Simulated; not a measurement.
# Rh4Ce4Li4, PBE: a self-consistent calculation at fixed positions

Program: an electronic-structure code (development build), plane waves with its own PAW datasets. The cell is a known structure type with other elements put in, at an estimated volume. It was generated, and needn't be a real material.

## Input

Lengths are in Å, energies in eV and positions fractional. Keys for the starting density, mixing and convergence are left out.

```yaml
crystal:
  lattice:
    - [7.268814, 0.0, 0.0]
    - [0.0, 4.370681, 0.0]
    - [0.0, 0.0, 6.967455]
  atoms:
    - { symbol: Rh, position: [0.63935, 0.25, 0.42977] }
    - { symbol: Rh, position: [0.86065, 0.75, 0.92977] }
    - { symbol: Rh, position: [0.13935, 0.25, 0.07023] }
    - { symbol: Rh, position: [0.36065, 0.75, 0.57023] }
    - { symbol: Ce, position: [0.98464, 0.25, 0.6748] }
    - { symbol: Ce, position: [0.51536, 0.75, 0.1748] }
    - { symbol: Ce, position: [0.48464, 0.25, 0.8252] }
    - { symbol: Ce, position: [0.01536, 0.75, 0.3252] }
    - { symbol: Li, position: [0.30369, 0.25, 0.39051] }
    - { symbol: Li, position: [0.19631, 0.75, 0.89051] }
    - { symbol: Li, position: [0.80369, 0.25, 0.10949] }
    - { symbol: Li, position: [0.69631, 0.75, 0.60949] }
kpoints:
  mp_grid: { grid: [3, 4, 3], shift: [0.0, 0.5, 0.0] }
magnetization:
  spin_polarized: false
scf:
  occupations: { method: gaussian, width: 0.0352 }
  lower_state_search: "off"
hamiltonian:
  pseudopotentials: { kind: paw }
  xc: pbe
basis:
  ecutwfc: 420
```

## Result

- Free energy: -52736.1033 eV per cell, -4394.6753 eV per atom (its zero depends on the PAW datasets)
- Energy extrapolated to zero smearing: -52736.0969 eV per cell
- Valence electrons: 128
- k-points at the start of the run: 8
- Spin: not polarised

Electrons near each atom are the smooth valence density's integral over a sphere (radii in Å: Rh 1.40, Ce 1.40, Li 1.40). The spheres may overlap, only waves up to 11 Å⁻¹ are summed, and the values aren't ionic charges.

| Atom | Electrons |
|---|---|
| Rh 1 | 16.24 |
| Rh 2 | 16.24 |
| Rh 3 | 16.24 |
| Rh 4 | 16.24 |
| Ce 5 | 9.44 |
| Ce 6 | 9.44 |
| Ce 7 | 9.44 |
| Ce 8 | 9.44 |
| Li 9 | 3.27 |
| Li 10 | 3.27 |
| Li 11 | 3.27 |
| Li 12 | 3.27 |

Long-wave Fourier components of the smooth valence density, as its integral over the cell times exp(-iG·r), in electrons:

| h k l | d, Å | Re | Im |
|---|---|---|---|
| 1 0 1 | 5.030 | 20.8 | 0.00 |
| 1 0 -1 | 5.030 | 20.8 | 0.00 |
| 0 1 1 | 3.703 | -4.79 | 0.00 |
| 0 1 -1 | 3.703 | 4.79 | 0.00 |
| 2 0 0 | 3.634 | 8.16 | 0.00 |
| 0 0 2 | 3.484 | 18.8 | 0.00 |
| 1 1 1 | 3.299 | -27.3 | 0.00 |
| 1 1 -1 | 3.299 | -27.3 | 0.00 |
| 1 -1 1 | 3.299 | 27.3 | 0.00 |
| 1 -1 -1 | 3.299 | 27.3 | 0.00 |
| 2 0 1 | 3.222 | -19.5 | 0.00 |
| 2 0 -1 | 3.222 | 19.5 | 0.00 |
| 1 0 2 | 3.142 | -17.8 | 0.00 |
| 1 0 -2 | 3.142 | 17.8 | 0.00 |

This state isn't known to be the ground state.
